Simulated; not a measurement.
# YGa4Ti2, a composed functional: a self-consistent calculation at fixed positions

Program: an electronic-structure code (development build), plane waves with its own PAW datasets. The cell matches entry 1522456 of the Crystallography Open Database, at 1.002 times its volume per atom.

## Input

Lengths are in Å, energies in eV and positions fractional. Keys for the starting density, mixing and convergence are left out.

```yaml
crystal:
  lattice:
    - [-3.358104, 3.358104, 2.743719]
    - [3.358104, -3.358104, 2.743719]
    - [3.358104, 3.358104, -2.743719]
  atoms:
    - { symbol: "Y", position: [0.0, 0.0, 0.0] }
    - { symbol: Ga, position: [0.303, 0.303, 0.606] }
    - { symbol: Ga, position: [0.303, 0.697, 0.0] }
    - { symbol: Ga, position: [0.697, 0.697, 0.394] }
    - { symbol: Ga, position: [0.697, 0.303, 0.0] }
    - { symbol: Ti, position: [0.75, 0.25, 0.5] }
    - { symbol: Ti, position: [0.25, 0.75, 0.5] }
kpoints:
  mp_grid: { grid: [3, 3, 2], shift: [0, 0, 0] }
magnetization:
  spin_polarized: false
scf:
  occupations: { method: fermi_dirac }
hamiltonian:
  pseudopotentials: { kind: paw }
  xc:
    exchange: pbe
    correlation: pbe
    exx: [{ coeff: 0.181, omega: 0.594 }, { coeff: 0.047 }]
basis:
  ecutwfc: 420
```

## Result

The hybrid ran on the mesh above. Its free energy and density were then corrected to a 4×4×4 mesh, by adding the change that a PBE run showed between the two meshes.

- Free energy: -23986.2160 eV per cell, -3426.6023 eV per atom (its zero depends on the PAW datasets)
- Valence electrons: 87
- k-points at the start of the run: 8
- Spin: not polarised

Electrons near each atom are the smooth valence density's integral over a sphere (radii in Å: Y 1.40, Ga 1.40, Ti 1.40). The spheres may overlap, only waves up to 11 Å⁻¹ are summed, and the values aren't ionic charges.

| Atom | Electrons |
|---|---|
| Y 1 | 8.85 |
| Ga 2 | 12.21 |
| Ga 3 | 12.21 |
| Ga 4 | 12.21 |
| Ga 5 | 12.21 |
| Ti 6 | 10.86 |
| Ti 7 | 10.86 |

Long-wave Fourier components of the smooth valence density, as its integral over the cell times exp(-iG·r), in electrons:

| h k l | d, Å | Re | Im |
|---|---|---|---|
| 0 0 1 | 4.749 | -6.72 | 0.00 |
| 1 -1 0 | 4.749 | -6.72 | 0.00 |
| 0 1 0 | 4.249 | -6.59 | 0.00 |
| 0 1 -1 | 4.249 | -6.59 | 0.00 |
| 1 0 0 | 4.249 | -6.59 | 0.00 |
| 1 0 -1 | 4.249 | -6.59 | 0.00 |
| 1 -1 1 | 3.358 | -8.64 | 0.00 |
| 1 -1 -1 | 3.358 | -8.64 | 0.00 |
| 1 1 -1 | 2.744 | 26.3 | 0.00 |
| 1 0 1 | 2.635 | 13.0 | 0.00 |
| 1 0 -2 | 2.635 | 13.0 | 0.00 |
| 0 1 1 | 2.635 | 13.0 | 0.00 |
| 0 1 -2 | 2.635 | 13.0 | 0.00 |
| 1 -2 0 | 2.635 | 13.0 | 0.00 |

This state isn't known to be the ground state.
